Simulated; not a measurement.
# Pr4Br4S8, PBE: a self-consistent calculation at fixed positions

Program: an electronic-structure code (development build), plane waves with its own PAW datasets. The cell is a known structure type with other elements put in, then strained and with its atoms displaced. It was generated, and needn't be a real material.

## Input

Lengths are in Å, energies in eV and positions fractional. Keys for the starting density, mixing and convergence are left out.

```yaml
crystal:
  lattice:
    - [7.083882, 0.008622, 0.124999]
    - [0.0095, 7.85664, 0.013794]
    - [-0.991106, 0.011599, 7.331168]
  atoms:
    - { symbol: Pr, position: [0.806489, 0.052229, 0.20877] }
    - { symbol: Pr, position: [0.191265, 0.538421, 0.308866] }
    - { symbol: Pr, position: [0.172606, 0.965588, 0.838091] }
    - { symbol: Pr, position: [0.803356, 0.448407, 0.709276] }
    - { symbol: Br, position: [0.421083, 0.153856, 0.451085] }
    - { symbol: Br, position: [0.582891, 0.635004, 0.061855] }
    - { symbol: Br, position: [0.637567, 0.82967, 0.588304] }
    - { symbol: Br, position: [0.40861, 0.290622, 0.926169] }
    - { symbol: S, position: [0.425437, 0.633214, 0.715893] }
    - { symbol: S, position: [0.612038, 0.124112, 0.761141] }
    - { symbol: S, position: [0.59492, 0.397378, 0.303116] }
    - { symbol: S, position: [0.423598, 0.882392, 0.212022] }
    - { symbol: S, position: [0.116669, 0.221881, 0.503414] }
    - { symbol: S, position: [0.89978, 0.724666, 0.994253] }
    - { symbol: S, position: [0.893797, 0.783439, 0.482764] }
    - { symbol: S, position: [0.098577, 0.2919, 0.005227] }
kpoints:
  mp_grid: { grid: [3, 3, 3], shift: [0.0, 0.5, 0.5] }
magnetization:
  spin_polarized: false
scf:
  occupations: { method: fermi_dirac }
  lower_state_search: "off"
hamiltonian:
  pseudopotentials: { kind: paw }
  xc: pbe
basis:
  ecutwfc: 420
```

## Result

- Free energy: -46092.3335 eV per cell, -2880.7708 eV per atom (its zero depends on the PAW datasets)
- Energy extrapolated to zero smearing: -46091.2552 eV per cell
- Valence electrons: 128
- k-points at the start of the run: 14
- Spin: not polarised

Electrons near each atom are the smooth valence density's integral over a sphere (radii in Å: Pr 1.40, Br 1.40, S 1.32). The spheres may overlap, only waves up to 11 Å⁻¹ are summed, and the values aren't ionic charges.

| Atom | Electrons |
|---|---|
| Pr 1 | 10.27 |
| Pr 2 | 10.26 |
| Pr 3 | 10.28 |
| Pr 4 | 10.28 |
| Br 5 | 6.19 |
| Br 6 | 6.10 |
| Br 7 | 6.36 |
| Br 8 | 6.20 |
| S 9 | 5.25 |
| S 10 | 5.31 |
| S 11 | 5.19 |
| S 12 | 5.19 |
| S 13 | 5.32 |
| S 14 | 5.28 |
| S 15 | 5.49 |
| S 16 | 5.35 |

Long-wave Fourier components of the smooth valence density, as its integral over the cell times exp(-iG·r), in electrons:

| h k l | d, Å | Re | Im |
|---|---|---|---|
| 0 1 0 | 7.857 | 0.53 | -2.41 |
| 0 0 1 | 7.348 | 0.84 | 0.72 |
| 1 0 0 | 7.037 | -4.06 | 3.39 |
| 1 0 -1 | 5.406 | 3.89 | -2.34 |
| 0 1 1 | 5.376 | 3.67 | 0.97 |
| 0 1 -1 | 5.357 | 1.72 | 0.00 |
| 1 1 0 | 5.249 | -3.95 | 0.49 |
| 1 -1 0 | 5.234 | 6.23 | -0.49 |
| 1 0 1 | 4.810 | -0.36 | -2.98 |
| 1 -1 -1 | 4.455 | -14.4 | -4.20 |
| 1 1 -1 | 4.453 | -12.0 | -3.61 |
| 1 1 1 | 4.110 | 24.3 | -4.40 |
| 1 -1 1 | 4.095 | 23.3 | -1.28 |
| 0 2 0 | 3.928 | 4.98 | -2.05 |

This state isn't known to be the ground state.
